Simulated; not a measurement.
# LaHg3, PBEsol: a self-consistent calculation at fixed positions

Program: an electronic-structure code (development build), plane waves with its own PAW datasets. The cell is a known structure type with other elements put in, at an estimated volume. It was generated, and needn't be a real material.

## Input

Lengths are in Å, energies in eV and positions fractional. Keys for the starting density, mixing and convergence are left out.

```yaml
crystal:
  lattice:
    - [4.803125, 0.0, 0.0]
    - [0.0, 4.803125, 0.0]
    - [0.0, 0.0, 4.803125]
  atoms:
    - { symbol: La, position: [0.0, 0.0, 0.0] }
    - { symbol: Hg, position: [0.0, 0.5, 0.5] }
    - { symbol: Hg, position: [0.5, 0.0, 0.5] }
    - { symbol: Hg, position: [0.5, 0.5, 0.0] }
kpoints:
  mp_grid: { grid: [4, 4, 4], shift: [0.0, 0.0, 0.0] }
magnetization:
  spin_polarized: false
scf:
  occupations: { method: methfessel_paxton, width: 0.0477 }
  lower_state_search: "off"
hamiltonian:
  pseudopotentials: { kind: paw }
  xc: pbesol
basis:
  ecutwfc: 420
```

## Result

- Free energy: -47166.7295 eV per cell, -11791.6824 eV per atom (its zero depends on the PAW datasets)
- Energy extrapolated to zero smearing: -47166.7288 eV per cell
- Valence electrons: 71
- k-points at the start of the run: 10
- Spin: not polarised

Electrons near each atom are the smooth valence density's integral over a sphere (radii in Å: La 1.40, Hg 1.40). The spheres may overlap, only waves up to 11 Å⁻¹ are summed, and the values aren't ionic charges.

| Atom | Electrons |
|---|---|
| La 1 | 8.13 |
| Hg 2 | 18.54 |
| Hg 3 | 18.54 |
| Hg 4 | 18.54 |

Long-wave Fourier components of the smooth valence density, as its integral over the cell times exp(-iG·r), in electrons:

| h k l | d, Å | Re | Im |
|---|---|---|---|
| 0 0 1 | 4.803 | -9.41 | 0.00 |
| 0 1 0 | 4.803 | -9.41 | 0.00 |
| 1 0 0 | 4.803 | -9.41 | 0.00 |
| 0 1 1 | 3.396 | -8.99 | 0.00 |
| 0 1 -1 | 3.396 | -8.99 | 0.00 |
| 1 0 1 | 3.396 | -8.99 | 0.00 |
| 1 0 -1 | 3.396 | -8.99 | 0.00 |
| 1 1 0 | 3.396 | -8.99 | 0.00 |
| 1 -1 0 | 3.396 | -8.99 | 0.00 |
| 1 1 1 | 2.773 | 38.3 | 0.00 |
| 1 1 -1 | 2.773 | 38.3 | 0.00 |
| 1 -1 1 | 2.773 | 38.3 | 0.00 |
| 1 -1 -1 | 2.773 | 38.3 | 0.00 |
| 0 0 2 | 2.402 | 32.5 | 0.00 |

This state isn't known to be the ground state.
